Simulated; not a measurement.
# Ge2Pt2, PBE: a self-consistent calculation at fixed positions

Program: an electronic-structure code (development build), plane waves with its own PAW datasets. The cell is a known structure type with other elements put in, then strained and with its atoms displaced. It was generated, and needn't be a real material.

## Input

Lengths are in Å, energies in eV and positions fractional. Keys for the starting density, mixing and convergence are left out.

```yaml
crystal:
  lattice:
    - [3.790672, -0.017843, 0.002599]
    - [1.919302, -5.158813, -0.002258]
    - [-0.002686, -0.002737, -3.93174]
  atoms:
    - { symbol: Ge, position: [0.362175, 0.225495, 0.73379] }
    - { symbol: Ge, position: [0.593496, 0.79046, 0.284095] }
    - { symbol: Pt, position: [0.15681, 0.717822, 0.735805] }
    - { symbol: Pt, position: [0.860186, 0.271699, 0.253903] }
kpoints:
  mp_grid: { grid: [5, 4, 5], shift: [0.0, 0.5, 0.0] }
magnetization:
  spin_polarized: false
scf:
  occupations: { method: fermi_dirac }
  lower_state_search: "off"
hamiltonian:
  pseudopotentials: { kind: paw }
  xc: pbe
basis:
  ecutwfc: 420
```

## Result

- Free energy: -33635.8634 eV per cell, -8408.9658 eV per atom (its zero depends on the PAW datasets)
- Energy extrapolated to zero smearing: -33635.8329 eV per cell
- Valence electrons: 64
- k-points at the start of the run: 50
- Spin: not polarised

Electrons near each atom are the smooth valence density's integral over a sphere (radii in Å: Ge 1.40, Pt 1.40). The spheres may overlap, only waves up to 11 Å⁻¹ are summed, and the values aren't ionic charges.

| Atom | Electrons |
|---|---|
| Ge 1 | 12.83 |
| Ge 2 | 12.79 |
| Pt 3 | 16.90 |
| Pt 4 | 16.86 |

Long-wave Fourier components of the smooth valence density, as its integral over the cell times exp(-iG·r), in electrons:

| h k l | d, Å | Re | Im |
|---|---|---|---|
| 0 1 0 | 5.150 | -0.23 | -0.41 |
| 0 0 1 | 3.932 | -4.98 | 0.14 |
| 1 1 0 | 3.568 | 0.48 | -1.86 |
| 1 0 0 | 3.546 | -0.67 | -2.98 |
| 0 1 1 | 3.127 | -3.65 | -3.41 |
| 0 1 -1 | 3.123 | 2.79 | -0.11 |
| 1 1 -1 | 2.643 | 25.5 | 1.13 |
| 1 1 1 | 2.641 | -22.7 | -0.44 |
| 1 0 -1 | 2.636 | -25.2 | -0.45 |
| 1 0 1 | 2.631 | 28.2 | 0.81 |
| 0 2 0 | 2.575 | -33.3 | 0.44 |
| 1 2 0 | 2.557 | -7.86 | 0.12 |
| 1 -1 0 | 2.533 | -7.62 | 3.07 |
| 0 2 1 | 2.155 | 13.8 | -0.72 |

This state isn't known to be the ground state.
